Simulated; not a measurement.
# Nb6In, HSE06: a self-consistent calculation at fixed positions

Program: an electronic-structure code (development build), plane waves with its own PAW datasets. The cell is a crystal's, with a point defect. It was generated, and needn't be a real material.

## Input

Lengths are in Å, energies in eV and positions fractional. Keys for the starting density, mixing and convergence are left out.

```yaml
crystal:
  lattice:
    - [5.135857, 0.009683, 0.100989]
    - [0.009683, 5.055545, 0.025968]
    - [0.100989, 0.025968, 5.172325]
  atoms:
    - { symbol: Nb, position: [0.264542, 0.010703, 0.497139] }
    - { symbol: Nb, position: [0.497994, 0.75513, 0.01345] }
    - { symbol: Nb, position: [0.750149, 0.009285, 0.510113] }
    - { symbol: Nb, position: [0.50092, 0.268014, 0.994379] }
    - { symbol: Nb, position: [0.020909, 0.495756, 0.745587] }
    - { symbol: Nb, position: [0.016157, 0.505527, 0.225348] }
    - { symbol: In, position: [0.989466, 0.992967, 0.986716] }
kpoints:
  mp_grid: { grid: [2, 2, 2], shift: [0, 0, 0] }
magnetization:
  spin_polarized: false
scf:
  occupations: { method: fermi_dirac, width: 0.0168 }
hamiltonian:
  pseudopotentials: { kind: paw }
  xc: hse06
basis:
  ecutwfc: 420
```

## Result

The hybrid ran on the mesh above. Its free energy and density were then corrected to a 4×4×4 mesh, by adding the change that a PBE run showed between the two meshes.

- Free energy: -32923.3061 eV per cell, -4703.3294 eV per atom (its zero depends on the PAW datasets)
- Valence electrons: 91
- k-points at the start of the run: 8
- Spin: not polarised

Electrons near each atom are the smooth valence density's integral over a sphere (radii in Å: Nb 1.40, In 1.40). The spheres may overlap, only waves up to 11 Å⁻¹ are summed, and the values aren't ionic charges.

| Atom | Electrons |
|---|---|
| Nb 1 | 11.49 |
| Nb 2 | 11.56 |
| Nb 3 | 11.47 |
| Nb 4 | 11.55 |
| Nb 5 | 11.52 |
| Nb 6 | 11.55 |
| In 7 | 12.07 |

Long-wave Fourier components of the smooth valence density, as its integral over the cell times exp(-iG·r), in electrons:

| h k l | d, Å | Re | Im |
|---|---|---|---|
| 0 0 1 | 5.169 | 11.8 | 0.97 |
| 1 0 0 | 5.133 | 9.41 | -1.72 |
| 0 1 0 | 5.055 | 9.55 | -0.67 |
| 1 0 1 | 3.716 | -6.36 | 1.65 |
| 0 1 1 | 3.632 | -7.75 | 2.47 |
| 1 1 0 | 3.608 | -7.38 | 2.94 |
| 0 1 -1 | 3.596 | -10.6 | 0.51 |
| 1 -1 0 | 3.595 | -7.45 | 2.05 |
| 1 0 -1 | 3.573 | -5.10 | -0.80 |
| 1 1 1 | 3.008 | 6.63 | 1.52 |
| 1 -1 1 | 2.980 | 7.06 | 0.92 |
| 1 -1 -1 | 2.924 | 7.65 | -0.40 |
| 1 1 -1 | 2.912 | 8.73 | 0.28 |
| 0 0 2 | 2.585 | 17.9 | -1.98 |

This state isn't known to be the ground state.
